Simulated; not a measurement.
# O3LaV, PBE with spin-orbit coupling: a self-consistent calculation at fixed positions

Program: an electronic-structure code (development build), plane waves with its own PAW datasets. The cell is strained, with displaced atoms. It was generated, and needn't be a real material.

## Input

Lengths are in Å, energies in eV and positions fractional. Keys for the starting density, mixing and convergence are left out.

```yaml
crystal:
  lattice:
    - [3.859228, 0.053304, -0.078566]
    - [0.053304, 3.972564, 0.081321]
    - [-0.078566, 0.081321, 3.943352]
  atoms:
    - { symbol: O, position: [0.471199, 0.545968, 0.982084] }
    - { symbol: O, position: [0.012358, 0.48022, 0.515491] }
    - { symbol: O, position: [0.515977, 0.975067, 0.481167] }
    - { symbol: La, position: [0.017543, 0.023003, 0.973229] }
    - { symbol: V, position: [0.468247, 0.527556, 0.527242] }
kpoints:
  mp_grid: { grid: [5, 5, 5], shift: [0.0, 0.0, 0.0] }
magnetization:
  noncollinear: true
  spin_orbit: true
scf:
  occupations: { method: gaussian, width: 0.1313 }
hamiltonian:
  pseudopotentials: { kind: paw_fr }
  xc: pbe
basis:
  ecutwfc: 420
```

## Result

- Free energy: -10876.1312 eV per cell, -2175.2262 eV per atom (its zero depends on the PAW datasets)
- Energy extrapolated to zero smearing: -10876.1216 eV per cell
- Valence electrons: 42
- k-points at the start of the run: 63
- Spin: spinor wavefunctions, with every site's spin moment under 0.01 μB

Electrons near each atom are the smooth valence density's integral over a sphere (radii in Å: O 0.95, La 1.40, V 1.40). The spheres may overlap, only waves up to 11 Å⁻¹ are summed, and the values aren't ionic charges.

| Atom | Electrons |
|---|---|
| O 1 | 5.75 |
| O 2 | 5.77 |
| O 3 | 5.73 |
| La 4 | 8.18 |
| V 5 | 13.83 |

Long-wave Fourier components of the smooth valence density, as the integral over the cell of the density times exp(-iG·r), in electrons:

| h k l | d, Å | Re | Im |
|---|---|---|---|
| 0 1 0 | 3.969 | -8.76 | 2.47 |
| 0 0 1 | 3.938 | -8.94 | 3.13 |
| 1 0 0 | 3.856 | -8.79 | -3.36 |
| 0 1 1 | 2.856 | 7.12 | -2.93 |
| 1 0 -1 | 2.814 | 6.43 | 0.57 |
| 1 1 0 | 2.806 | 7.05 | -1.61 |
| 0 1 -1 | 2.739 | 6.99 | 1.36 |
| 1 -1 0 | 2.727 | 6.11 | 6.79 |
| 1 0 1 | 2.700 | 7.02 | 0.00 |
| 1 -1 -1 | 2.305 | 6.95 | -4.24 |
| 1 1 -1 | 2.285 | 6.19 | -2.73 |
| 1 1 1 | 2.285 | 6.38 | 1.24 |
| 1 -1 1 | 2.184 | 5.21 | -0.49 |
| 0 2 0 | 1.984 | 14.9 | -2.27 |

A later search on this cell and these settings reached a state 11 meV per atom lower, so the state above isn't the ground state.
